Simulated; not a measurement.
# PbNCa3, a composed functional: a self-consistent calculation at fixed positions

Program: an electronic-structure code (development build), plane waves with its own PAW datasets. The cell is disordered. It was generated, and needn't be a real material.

## Input

Lengths are in Å, energies in eV and positions fractional. Keys for the starting density, mixing and convergence are left out.

```yaml
crystal:
  lattice:
    - [4.903683, 0.054009, -0.96949]
    - [-0.090786, 5.772953, -0.280464]
    - [-0.15246, 0.179976, 4.427717]
  atoms:
    - { symbol: Pb, position: [0.735974, 0.742339, 0.636319] }
    - { symbol: "N", position: [0.45344, 0.469473, 0.303263] }
    - { symbol: Ca, position: [0.466822, 0.188436, 0.756449] }
    - { symbol: Ca, position: [0.949292, 0.368925, 0.277812] }
    - { symbol: Ca, position: [0.195938, 0.863614, 0.184759] }
kpoints:
  mp_grid: { grid: [4, 3, 4], shift: [0.5, 0.5, 0.5] }
magnetization:
  spin_polarized: false
scf:
  occupations: { method: fermi_dirac, width: 0.1285 }
  lower_state_search: "off"
hamiltonian:
  pseudopotentials: { kind: paw }
  xc: { exchange: rpw86, correlation: pbe }
basis:
  ecutwfc: 420
```

## Result

- Free energy: -17886.2642 eV per cell, -3577.2528 eV per atom (its zero depends on the PAW datasets)
- Energy extrapolated to zero smearing: -17886.1964 eV per cell
- Valence electrons: 49
- k-points at the start of the run: 24
- Spin: not polarised

Electrons near each atom are the smooth valence density's integral over a sphere (radii in Å: Pb 1.40, N 1.02, Ca 1.40). The spheres may overlap, only waves up to 11 Å⁻¹ are summed, and the values aren't ionic charges.

| Atom | Electrons |
|---|---|
| Pb 1 | 12.19 |
| N 2 | 4.61 |
| Ca 3 | 8.53 |
| Ca 4 | 8.55 |
| Ca 5 | 8.55 |

Long-wave Fourier components of the smooth valence density, as its integral over the cell times exp(-iG·r), in electrons:

| h k l | d, Å | Re | Im |
|---|---|---|---|
| 0 1 0 | 5.780 | -2.26 | 3.36 |
| 1 0 0 | 4.868 | -2.89 | 3.08 |
| 0 0 1 | 4.318 | -6.17 | -2.87 |
| 1 1 0 | 3.729 | -5.76 | -2.17 |
| 1 -1 0 | 3.718 | 2.94 | -8.12 |
| 1 0 -1 | 3.670 | 11.5 | 2.99 |
| 0 1 -1 | 3.470 | 5.52 | -9.06 |
| 0 1 1 | 3.449 | 2.23 | 3.27 |
| 1 1 -1 | 3.110 | 15.9 | 15.0 |
| 1 -1 -1 | 3.087 | -10.3 | -11.9 |
| 1 0 1 | 2.918 | -7.21 | -16.3 |
| 0 2 0 | 2.890 | -9.04 | 7.70 |
| 1 -1 1 | 2.608 | -1.84 | 5.03 |
| 1 1 1 | 2.603 | -2.83 | -12.0 |

This state isn't known to be the ground state.
